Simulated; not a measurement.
# Pt3S4Cs2Se, r2SCAN: a self-consistent calculation at fixed positions

Program: an electronic-structure code (development build), plane waves with its own PAW datasets. The cell is a crystal's, with a point defect. It was generated, and needn't be a real material.

## Input

Lengths are in Å, energies in eV and positions fractional. Keys for the starting density, mixing and convergence are left out.

```yaml
crystal:
  lattice:
    - [-5.758173, -0.000929, 3.388594]
    - [5.757488, 0.000517, 3.387429]
    - [0.000563, 7.21031, 3.387573]
  atoms:
    - { symbol: Pt, position: [0.972573, 0.981297, 6.2e-05] }
    - { symbol: S, position: [0.711065, 0.067849, 0.230668] }
    - { symbol: S, position: [0.325793, 0.960649, 0.725055] }
    - { symbol: S, position: [0.984477, 0.266333, 0.796926] }
    - { symbol: S, position: [0.142616, 0.792395, 0.26493] }
    - { symbol: Pt, position: [0.977232, 0.466976, 0.982495] }
    - { symbol: Pt, position: [0.509527, 0.967265, 0.984035] }
    - { symbol: Cs, position: [0.639709, 0.657689, 0.673507] }
    - { symbol: Cs, position: [0.34816, 0.339782, 0.289129] }
    - { symbol: Se, position: [0.154312, 0.615892, 0.645175] }
kpoints:
  mp_grid: { grid: [4, 4, 3], shift: [0.5, 0.5, 0.5] }
magnetization:
  spin_polarized: false
scf:
  occupations: { method: fermi_dirac }
  lower_state_search: "off"
hamiltonian:
  pseudopotentials: { kind: paw }
  xc: r2scan
basis:
  ecutwfc: 500
```

## Result

- Free energy: -58083.7424 eV per cell, -5808.3742 eV per atom (its zero depends on the PAW datasets)
- Energy extrapolated to zero smearing: -58083.6972 eV per cell
- Valence electrons: 112
- k-points at the start of the run: 24
- Spin: not polarised

Electrons near each atom are the smooth valence density's integral over a sphere (radii in Å: Pt 1.40, S 1.32, Cs 1.40, Se 1.40). The spheres may overlap, only waves up to 11 Å⁻¹ are summed, and the values aren't ionic charges.

| Atom | Electrons |
|---|---|
| Pt 1 | 16.90 |
| S 2 | 5.20 |
| S 3 | 5.22 |
| S 4 | 6.20 |
| S 5 | 5.16 |
| Pt 6 | 17.10 |
| Pt 7 | 16.77 |
| Cs 8 | 6.70 |
| Cs 9 | 6.68 |
| Se 10 | 15.63 |

Long-wave Fourier components of the smooth valence density, as its integral over the cell times exp(-iG·r), in electrons:

| h k l | d, Å | Re | Im |
|---|---|---|---|
| 0 0 1 | 7.210 | 35.7 | 14.1 |
| 1 -1 0 | 5.758 | -26.0 | 10.5 |
| 1 0 0 | 5.414 | 19.6 | -8.93 |
| 1 0 1 | 5.413 | 18.1 | 20.1 |
| 0 1 1 | 5.413 | 12.5 | -16.8 |
| 0 1 0 | 5.413 | 7.66 | 10.2 |
| 1 -1 -1 | 4.500 | -4.44 | 17.6 |
| 1 -1 1 | 4.499 | -13.9 | -6.26 |
| 1 0 -1 | 3.712 | 6.32 | 5.71 |
| 0 1 2 | 3.711 | 25.1 | 8.26 |
| 0 1 -1 | 3.711 | 28.1 | 2.30 |
| 1 0 2 | 3.711 | 5.77 | 8.22 |
| 0 0 2 | 3.605 | 15.5 | -7.08 |
| 1 1 1 | 3.388 | -3.60 | -13.9 |

This state isn't known to be the ground state.
